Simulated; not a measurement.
# Ba2Ir2In8, PBE: a self-consistent calculation at fixed positions

Program: an electronic-structure code (development build), plane waves with its own PAW datasets. The cell is strained, with displaced atoms. It was generated, and needn't be a real material.

## Input

Lengths are in Å, energies in eV and positions fractional. Keys for the starting density, mixing and convergence are left out.

```yaml
crystal:
  lattice:
    - [8.678957, -0.015615, 0.013278]
    - [-0.007942, 4.409408, 0.006638]
    - [0.012148, 0.011939, 7.902978]
  atoms:
    - { symbol: Ba, position: [0.246252, 0.026095, 0.62973] }
    - { symbol: Ba, position: [0.753574, 0.949374, 0.377123] }
    - { symbol: Ir, position: [0.265071, 0.044648, 0.166794] }
    - { symbol: Ir, position: [0.741268, 0.040307, 0.841106] }
    - { symbol: In, position: [0.046386, 0.549706, 0.310971] }
    - { symbol: In, position: [0.405534, 0.5151, 0.303284] }
    - { symbol: In, position: [0.577865, 0.52619, 0.688941] }
    - { symbol: In, position: [0.92891, 0.41436, 0.738093] }
    - { symbol: In, position: [0.218464, 0.517525, 0.925518] }
    - { symbol: In, position: [0.742415, 0.422409, 0.04253] }
    - { symbol: In, position: [0.021639, 0.042718, 0.004361] }
    - { symbol: In, position: [0.478748, 0.026843, 0.013754] }
kpoints:
  mp_grid: { grid: [2, 4, 3], shift: [0.5, 0.5, 0.5] }
magnetization:
  spin_polarized: false
scf:
  occupations: { method: fermi_dirac }
  lower_state_search: "off"
hamiltonian:
  pseudopotentials: { kind: paw }
  xc: pbe
basis:
  ecutwfc: 420
```

## Result

- Free energy: -80552.2169 eV per cell, -6712.6847 eV per atom (its zero depends on the PAW datasets)
- Energy extrapolated to zero smearing: -80552.1698 eV per cell
- Valence electrons: 158
- k-points at the start of the run: 12
- Spin: not polarised

Electrons near each atom are the smooth valence density's integral over a sphere (radii in Å: Ba 1.40, Ir 1.40, In 1.40). The spheres may overlap, only waves up to 11 Å⁻¹ are summed, and the values aren't ionic charges.

| Atom | Electrons |
|---|---|
| Ba 1 | 7.43 |
| Ba 2 | 7.41 |
| Ir 3 | 16.30 |
| Ir 4 | 16.22 |
| In 5 | 11.44 |
| In 6 | 11.51 |
| In 7 | 11.45 |
| In 8 | 11.68 |
| In 9 | 11.62 |
| In 10 | 11.81 |
| In 11 | 11.76 |
| In 12 | 11.95 |

Long-wave Fourier components of the smooth valence density, as its integral over the cell times exp(-iG·r), in electrons:

| h k l | d, Å | Re | Im |
|---|---|---|---|
| 1 0 0 | 8.679 | 1.57 | -2.30 |
| 0 0 1 | 7.903 | 36.6 | 1.32 |
| 1 0 1 | 5.852 | -23.4 | 1.37 |
| 1 0 -1 | 5.834 | 27.5 | -2.64 |
| 0 1 0 | 4.409 | 0.01 | -13.3 |
| 2 0 0 | 4.339 | -13.9 | -0.48 |
| 0 0 2 | 3.951 | -9.66 | 5.56 |
| 1 -1 0 | 3.937 | -7.77 | 1.92 |
| 1 1 0 | 3.925 | 1.56 | -5.19 |
| 0 1 1 | 3.856 | 23.9 | -15.1 |
| 0 1 -1 | 3.846 | 11.4 | -10.2 |
| 2 0 1 | 3.809 | -2.55 | -4.39 |
| 2 0 -1 | 3.799 | -18.9 | 0.04 |
| 1 0 2 | 3.600 | -11.4 | 8.94 |

This state isn't known to be the ground state.
